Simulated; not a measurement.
# W2Se4, a composed functional +U: a self-consistent calculation at fixed positions

Program: an electronic-structure code (development build), plane waves with its own PAW datasets. The cell is disordered. It was generated, and needn't be a real material.

## Input

Lengths are in Å, energies in eV and positions fractional. Keys for the starting density, mixing and convergence are left out.

```yaml
crystal:
  lattice:
    - [5.242351, 1.024608, -0.15413]
    - [-0.133138, 4.870377, -0.831215]
    - [0.098462, -0.11784, 5.130285]
  atoms:
    - { symbol: W, position: [0.446191, 0.074061, 0.551931] }
    - { symbol: W, position: [0.430048, 0.633509, 0.975043] }
    - { symbol: Se, position: [0.179304, 0.606907, 0.466042] }
    - { symbol: Se, position: [0.157979, 0.199367, 0.050774] }
    - { symbol: Se, position: [0.6965, 0.098402, 0.059663] }
    - { symbol: Se, position: [0.715693, 0.507965, 0.462647] }
kpoints:
  mp_grid: { grid: [4, 4, 4], shift: [0.5, 0.5, 0.5] }
magnetization:
  spin_polarized: false
scf:
  occupations: { method: fermi_dirac, width: 0.0683 }
  lower_state_search: "off"
hamiltonian:
  pseudopotentials: { kind: paw }
  xc: { exchange: { b88: 0.24, rpw86: 0.76 }, correlation: pbe }
  hubbard:
    projectors: all-electron-ortho-atomic
    sites: [{ species: W, l: d, u_eff: 2.54 }]
basis:
  ecutwfc: 420
```

## Result

- Free energy: -42876.8837 eV per cell, -7146.1473 eV per atom (its zero depends on the PAW datasets)
- Energy extrapolated to zero smearing: -42876.8614 eV per cell
- Valence electrons: 92
- k-points at the start of the run: 32
- Spin: not polarised

Electrons near each atom are the smooth valence density's integral over a sphere (radii in Å: W 1.40, Se 1.40). The spheres may overlap, only waves up to 11 Å⁻¹ are summed, and the values aren't ionic charges.

| Atom | Electrons |
|---|---|
| W 1 | 11.97 |
| W 2 | 11.97 |
| Se 3 | 15.03 |
| Se 4 | 15.01 |
| Se 5 | 15.04 |
| Se 6 | 15.02 |

Eigenvalues of the Hubbard occupation matrices (for one spin):

- W 1 5d: 0.28 0.33 0.39 0.61 0.86
- W 2 5d: 0.28 0.33 0.39 0.61 0.87

Long-wave Fourier components of the smooth valence density, as its integral over the cell times exp(-iG·r), in electrons:

| h k l | d, Å | Re | Im |
|---|---|---|---|
| 1 0 0 | 5.268 | -14.4 | -5.85 |
| 0 0 1 | 5.037 | -0.51 | -10.1 |
| 0 1 0 | 4.783 | -6.39 | -8.39 |
| 1 1 0 | 3.880 | -0.10 | -0.32 |
| 0 1 -1 | 3.857 | 25.0 | -17.0 |
| 1 0 1 | 3.674 | 2.95 | -5.75 |
| 1 0 -1 | 3.608 | -2.92 | 4.21 |
| 1 1 -1 | 3.309 | 5.49 | -0.91 |
| 1 -1 0 | 3.278 | -8.69 | 5.38 |
| 0 1 1 | 3.178 | 15.7 | -13.1 |
| 1 -1 1 | 2.946 | 17.3 | 25.4 |
| 1 1 1 | 2.882 | 6.25 | -2.92 |
| 2 0 0 | 2.634 | -18.4 | -18.6 |
| 1 -1 -1 | 2.584 | 11.2 | 22.1 |

This state isn't known to be the ground state.
